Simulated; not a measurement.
# SC3H5Cl, BLYP: a self-consistent calculation at fixed positions

Program: an electronic-structure code (development build), plane waves with its own PAW datasets. The system is an isolated atom, molecule or cluster in a periodic box.

## Input

Lengths are in Å, energies in eV and positions fractional. Keys for the starting density, mixing and convergence are left out.

```yaml
crystal:
  lattice:
    - [12.670764, 0.0, 0.0]
    - [0.0, 13.07039, 0.0]
    - [0.0, 0.0, 12.988501]
  atoms:
    - { symbol: S, position: [0.352456603, 0.483133823, 0.496575832] }
    - { symbol: C, position: [0.464259591, 0.479311667, 0.412987561] }
    - { symbol: C, position: [0.393334638, 0.584959384, 0.58362196] }
    - { symbol: C, position: [0.532345484, 0.398817221, 0.419695141] }
    - { symbol: H, position: [0.478368506, 0.542749042, 0.363877181] }
    - { symbol: H, position: [0.358674516, 0.658319722, 0.55869028] }
    - { symbol: H, position: [0.476893478, 0.589176875, 0.58370057] }
    - { symbol: H, position: [0.3682986, 0.56655707, 0.656165534] }
    - { symbol: Cl, position: [0.647543397, 0.399367149, 0.343834466] }
    - { symbol: H, position: [0.51716657, 0.341680278, 0.474115545] }
kpoints:
  mp_grid: { grid: [1, 1, 1], shift: [0.0, 0.0, 0.0] }
magnetization:
  spin_polarized: false
scf:
  occupations: { method: fixed }
  lower_state_search: "off"
hamiltonian:
  pseudopotentials: { kind: paw }
  xc: blyp
basis:
  ecutwfc: 420
```

## Result

- Free energy: -2826.3165 eV per cell, -282.6317 eV per atom (its zero depends on the PAW datasets)
- Valence electrons: 30
- k-points at the start of the run: 1
- Spin: not polarised

Electrons near each atom are the smooth valence density's integral over a sphere (radii in Å: S 1.32, C 1.06, H 0.66, Cl 1.28). The spheres may overlap, only waves up to 11 Å⁻¹ are summed, and the values aren't ionic charges.

| Atom | Electrons |
|---|---|
| S 1 | 5.68 |
| C 2 | 4.49 |
| C 3 | 4.59 |
| C 4 | 4.45 |
| H 5 | 0.91 |
| H 6 | 0.86 |
| H 7 | 0.91 |
| H 8 | 0.97 |
| Cl 9 | 6.31 |
| H 10 | 0.92 |

Long-wave Fourier components of the smooth valence density, as its integral over the cell times exp(-iG·r), in electrons:

| h k l | d, Å | Re | Im |
|---|---|---|---|
| 0 1 0 | 13.070 | -25.2 | -4.34 |
| 0 0 1 | 12.989 | -23.4 | -6.99 |
| 1 0 0 | 12.671 | -22.1 | -3.32 |
| 0 1 1 | 9.213 | 13.5 | 8.44 |
| 0 1 -1 | 9.213 | 26.1 | -3.07 |
| 1 1 0 | 9.098 | 23.8 | 6.76 |
| 1 -1 0 | 9.098 | 13.4 | 0.53 |
| 1 0 1 | 9.070 | 23.7 | 9.93 |
| 1 0 -1 | 9.070 | 11.4 | -0.38 |
| 1 1 1 | 7.452 | -18.4 | -12.7 |
| 1 1 -1 | 7.452 | -17.8 | -0.84 |
| 1 -1 1 | 7.452 | -20.6 | -5.25 |
| 1 -1 -1 | 7.452 | -2.30 | 0.18 |
| 0 2 0 | 6.535 | 14.0 | 6.11 |

This state isn't known to be the ground state.
